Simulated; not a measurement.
# Al2W2O8, PBE: a self-consistent calculation at fixed positions

Program: an electronic-structure code (development build), plane waves with its own PAW datasets. The cell is strained, with displaced atoms. It was generated, and needn't be a real material.

## Input

Lengths are in Å, energies in eV and positions fractional. Keys for the starting density, mixing and convergence are left out.

```yaml
crystal:
  lattice:
    - [4.606609, 2.975324, 0.005233]
    - [4.609242, -2.97951, 0.162905]
    - [0.100266, 0.125318, -4.614265]
  atoms:
    - { symbol: Al, position: [0.2806, 0.248585, 0.569151] }
    - { symbol: Al, position: [0.775488, 0.714661, 0.491178] }
    - { symbol: W, position: [0.791144, 0.191001, 0.993087] }
    - { symbol: W, position: [0.235672, 0.780022, 0.999198] }
    - { symbol: O, position: [0.400208, 0.888697, 0.683667] }
    - { symbol: O, position: [0.042895, 0.637004, 0.307061] }
    - { symbol: O, position: [0.602284, 0.090308, 0.323725] }
    - { symbol: O, position: [0.903367, 0.396876, 0.688688] }
    - { symbol: O, position: [0.103269, 0.098087, 0.221574] }
    - { symbol: O, position: [0.881509, 0.88664, 0.789889] }
    - { symbol: O, position: [0.376646, 0.449042, 0.781037] }
    - { symbol: O, position: [0.567618, 0.614351, 0.208626] }
kpoints:
  mp_grid: { grid: [4, 4, 4], shift: [0.5, 0.5, 0.0] }
magnetization:
  spin_polarized: false
scf:
  occupations: { method: cold, width: 0.0372 }
  lower_state_search: "off"
hamiltonian:
  pseudopotentials: { kind: paw }
  xc: pbe
basis:
  ecutwfc: 420
```

## Result

- Free energy: -26389.8885 eV per cell, -2199.1574 eV per atom (its zero depends on the PAW datasets)
- Energy extrapolated to zero smearing: -26389.8885 eV per cell
- Valence electrons: 82
- k-points at the start of the run: 32
- Spin: not polarised

Electrons near each atom are the smooth valence density's integral over a sphere (radii in Å: Al 1.40, W 1.40, O 0.95). The spheres may overlap, only waves up to 11 Å⁻¹ are summed, and the values aren't ionic charges.

| Atom | Electrons |
|---|---|
| Al 1 | 3.53 |
| Al 2 | 4.53 |
| W 3 | 13.12 |
| W 4 | 13.42 |
| O 5 | 5.81 |
| O 6 | 5.87 |
| O 7 | 5.73 |
| O 8 | 5.78 |
| O 9 | 5.84 |
| O 10 | 5.94 |
| O 11 | 5.88 |
| O 12 | 5.73 |

Long-wave Fourier components of the smooth valence density, as its integral over the cell times exp(-iG·r), in electrons:

| h k l | d, Å | Re | Im |
|---|---|---|---|
| 0 1 0 | 5.002 | 5.51 | 4.32 |
| 1 0 0 | 4.994 | 4.08 | 0.26 |
| 0 0 1 | 4.610 | 13.8 | 0.92 |
| 1 1 0 | 4.609 | 17.2 | 0.02 |
| 1 0 1 | 3.470 | 3.61 | -1.21 |
| 0 1 -1 | 3.465 | 3.30 | 2.94 |
| 0 1 1 | 3.319 | 4.05 | -1.15 |
| 1 0 -1 | 3.311 | 2.00 | -0.65 |
| 1 1 1 | 3.265 | 19.4 | 0.66 |
| 1 1 -1 | 3.254 | 21.3 | -0.44 |
| 1 -1 0 | 2.974 | -11.6 | 3.52 |
| 1 2 0 | 2.732 | 1.58 | 0.10 |
| 2 1 0 | 2.728 | -3.89 | -0.49 |
| 1 -1 1 | 2.563 | -4.46 | 2.13 |

This state isn't known to be the ground state.
